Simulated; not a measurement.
# Sn4Cu4Gd3, LDA: a self-consistent calculation at fixed positions

Program: an electronic-structure code (development build), plane waves with its own PAW datasets. The cell matches entry 1525307 of the Crystallography Open Database, at 1.015 times its volume per atom.

## Input

Lengths are in Å, energies in eV and positions fractional. Keys for the starting density, mixing and convergence are left out.

```yaml
crystal:
  lattice:
    - [-7.40488626, 3.49014996, 2.24804649]
    - [7.40488626, -3.49014996, 2.24804649]
    - [7.40488626, 3.49014996, -2.24804649]
  atoms:
    - { symbol: Sn, position: [0.701, 0.5, 0.201] }
    - { symbol: Sn, position: [0.299, 0.5, 0.799] }
    - { symbol: Cu, position: [0.186, 0.327, 0.513] }
    - { symbol: Cu, position: [0.814, 0.673, 0.487] }
    - { symbol: Cu, position: [0.814, 0.327, 0.141] }
    - { symbol: Cu, position: [0.186, 0.673, 0.859] }
    - { symbol: Gd, position: [0.5, 0.0, 0.5] }
    - { symbol: Gd, position: [0.0, 0.129, 0.129] }
    - { symbol: Gd, position: [0.0, 0.871, 0.871] }
    - { symbol: Sn, position: [0.5, 0.215, 0.715] }
    - { symbol: Sn, position: [0.5, 0.785, 0.285] }
kpoints:
  mp_grid: { grid: [5, 4, 3], shift: [0.5, 0.0, 0.0] }
magnetization:
  spin_polarized: false
scf:
  occupations: { method: fermi_dirac }
  lower_state_search: "off"
hamiltonian:
  pseudopotentials: { kind: paw }
  xc: lda
basis:
  ecutwfc: 420
```

## Result

- Free energy: -77107.1773 eV per cell, -7009.7434 eV per atom (its zero depends on the PAW datasets)
- Energy extrapolated to zero smearing: -77105.8379 eV per cell
- Valence electrons: 186
- k-points at the start of the run: 31
- Spin: not polarised

Electrons near each atom are the smooth valence density's integral over a sphere (radii in Å: Sn 1.40, Cu 1.40, Gd 1.40). The spheres may overlap, only waves up to 11 Å⁻¹ are summed, and the values aren't ionic charges.

| Atom | Electrons |
|---|---|
| Sn 1 | 12.53 |
| Sn 2 | 12.53 |
| Cu 3 | 18.54 |
| Cu 4 | 18.54 |
| Cu 5 | 18.54 |
| Cu 6 | 18.54 |
| Gd 7 | 15.91 |
| Gd 8 | 15.89 |
| Gd 9 | 15.89 |
| Sn 10 | 12.45 |
| Sn 11 | 12.45 |

Long-wave Fourier components of the smooth valence density, as its integral over the cell times exp(-iG·r), in electrons:

| h k l | d, Å | Re | Im |
|---|---|---|---|
| 1 -1 -1 | 7.405 | -24.1 | 0.00 |
| 0 0 1 | 6.314 | -4.99 | 0.00 |
| 1 -1 0 | 6.314 | -4.99 | 0.00 |
| 0 1 0 | 4.302 | -15.3 | 0.00 |
| 1 0 -1 | 4.302 | -15.3 | 0.00 |
| 1 -1 -2 | 4.030 | 11.2 | 0.00 |
| 2 -2 -1 | 4.030 | 11.2 | 0.00 |
| 0 1 -1 | 3.780 | 12.0 | 0.00 |
| 1 0 0 | 3.780 | 12.0 | 0.00 |
| 2 -2 -2 | 3.702 | -3.25 | 0.00 |
| 1 -1 1 | 3.490 | -4.22 | 0.00 |
| 0 1 1 | 3.367 | -15.4 | 0.00 |
| 1 0 -2 | 3.367 | -15.4 | 0.00 |
| 1 -2 0 | 3.367 | -15.4 | 0.00 |

This state isn't known to be the ground state.
